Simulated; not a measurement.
# Ni6Sn2, a composed functional: a self-consistent calculation at fixed positions

Program: an electronic-structure code (development build), plane waves with its own PAW datasets. The cell matches entry 9014006 of the Crystallography Open Database, at 1.050 times its volume per atom.

## Input

Lengths are in Å, energies in eV and positions fractional. Keys for the starting density, mixing and convergence are left out.

```yaml
crystal:
  lattice:
    - [3.79892089, 0.0, 3.79892089]
    - [0.0, 3.79892089, 0.0]
    - [3.79892089, 0.0, -3.79892089]
  atoms:
    - { symbol: Ni, position: [0.25, 0.5, 0.75] }
    - { symbol: Ni, position: [0.75, 0.5, 0.25] }
    - { symbol: Ni, position: [0.0, 0.0, 0.5] }
    - { symbol: Ni, position: [0.5, 0.0, 0.0] }
    - { symbol: Ni, position: [0.25, 0.5, 0.25] }
    - { symbol: Ni, position: [0.75, 0.5, 0.75] }
    - { symbol: Sn, position: [0.0, 0.0, 0.0] }
    - { symbol: Sn, position: [0.5, 0.0, 0.5] }
kpoints:
  mp_grid: { grid: [4, 5, 4], shift: [0.0, 0.5, 0.0] }
magnetization:
  spin_polarized: true
scf:
  occupations: { method: fermi_dirac }
hamiltonian:
  pseudopotentials: { kind: paw }
  xc: { exchange: r2scan, correlation: pbesol }
basis:
  ecutwfc: 500
```

## Result

- Free energy: -47194.5159 eV per cell, -5899.3145 eV per atom (its zero depends on the PAW datasets)
- Energy extrapolated to zero smearing: -47194.4302 eV per cell
- Valence electrons: 136
- k-points at the start of the run: 18
- Spin: collinear
- Total spin moment of the cell: about 0.3 μB

Electrons near each atom are the smooth valence density's integral over a sphere (radii in Å: Ni 1.38, Sn 1.40). The spheres may overlap, only waves up to 11 Å⁻¹ are summed, and the values aren't ionic charges. The spin moments are the program's own, from other spheres that don't overlap.

| Atom | Electrons | Spin moment, μB |
|---|---|---|
| Ni 1 | 17.75 | 0.06 |
| Ni 2 | 17.75 | 0.06 |
| Ni 3 | 17.75 | 0.06 |
| Ni 4 | 17.75 | 0.06 |
| Ni 5 | 17.75 | 0.06 |
| Ni 6 | 17.75 | 0.06 |
| Sn 7 | 12.57 | -0.01 |
| Sn 8 | 12.57 | -0.01 |

Long-wave Fourier components of the smooth valence density, as its integral over the cell times exp(-iG·r), in electrons:

| h k l | d, Å | Re | Im |
|---|---|---|---|
| 0 1 0 | 3.799 | -10.7 | 0.00 |
| 1 0 1 | 3.799 | -10.7 | 0.00 |
| 1 0 -1 | 3.799 | -10.7 | 0.00 |
| 0 0 2 | 2.686 | -11.0 | 0.00 |
| 1 1 1 | 2.686 | -11.0 | 0.00 |
| 1 1 -1 | 2.686 | -11.0 | 0.00 |
| 1 -1 1 | 2.686 | -11.0 | 0.00 |
| 1 -1 -1 | 2.686 | -11.0 | 0.00 |
| 2 0 0 | 2.686 | -11.0 | 0.00 |
| 0 1 2 | 2.193 | 79.5 | 0.00 |
| 0 1 -2 | 2.193 | 79.5 | 0.00 |
| 2 1 0 | 2.193 | 79.5 | 0.00 |
| 2 -1 0 | 2.193 | 79.5 | 0.00 |
| 0 2 0 | 1.899 | 70.0 | 0.00 |

This state isn't known to be the ground state.
